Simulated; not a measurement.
# TiO, PBE: a self-consistent calculation at fixed positions

Program: an electronic-structure code (development build), plane waves with its own PAW datasets. The cell is a known structure type with other elements put in, at an estimated volume. It was generated, and needn't be a real material.

## Input

Lengths are in Å, energies in eV and positions fractional. Keys for the starting density, mixing and convergence are left out.

```yaml
crystal:
  lattice:
    - [0.0, 2.28701812, 2.28701812]
    - [2.28701812, 0.0, 2.28701812]
    - [2.28701812, 2.28701812, 0.0]
  atoms:
    - { symbol: Ti, position: [0.0, 0.0, 0.0], spin: 2.0 }
    - { symbol: O, position: [0.5, 0.5, 0.5] }
kpoints:
  mp_grid: { grid: [7, 7, 7], shift: [0.0, 0.0, 0.0] }
magnetization:
  spin_polarized: true
scf:
  occupations: { method: fermi_dirac, width: 0.0229 }
hamiltonian:
  pseudopotentials: { kind: paw }
  xc: pbe
basis:
  ecutwfc: 420
```

## Result

- Free energy: -3068.7591 eV per cell, -1534.3796 eV per atom (its zero depends on the PAW datasets)
- Energy extrapolated to zero smearing: -3068.7588 eV per cell
- Valence electrons: 18
- k-points at the start of the run: 20
- Spin: collinear, with every site's spin moment under 0.01 μB

Electrons near each atom are the smooth valence density's integral over a sphere (radii in Å: Ti 1.40, O 0.95). The spheres may overlap, only waves up to 11 Å⁻¹ are summed, and the values aren't ionic charges.

| Atom | Electrons |
|---|---|
| Ti 1 | 10.84 |
| O 2 | 5.64 |

Long-wave Fourier components of the smooth valence density, as its integral over the cell times exp(-iG·r), in electrons:

| h k l | d, Å | Re | Im |
|---|---|---|---|
| 0 0 1 | 2.641 | 2.51 | 0.00 |
| 0 1 0 | 2.641 | 2.51 | 0.00 |
| 1 0 0 | 2.641 | 2.51 | 0.00 |
| 1 1 1 | 2.641 | 2.51 | 0.00 |
| 0 1 1 | 2.287 | 9.21 | 0.00 |
| 1 0 1 | 2.287 | 9.21 | 0.00 |
| 1 1 0 | 2.287 | 9.21 | 0.00 |
| 1 2 1 | 1.617 | 5.60 | 0.00 |
| 2 1 1 | 1.617 | 5.60 | 0.00 |
| 0 1 -1 | 1.617 | 5.60 | 0.00 |
| 1 0 -1 | 1.617 | 5.60 | 0.00 |
| 1 1 2 | 1.617 | 5.60 | 0.00 |
| 1 -1 0 | 1.617 | 5.60 | 0.00 |
| 0 1 2 | 1.379 | 1.04 | 0.00 |

This state isn't known to be the ground state.
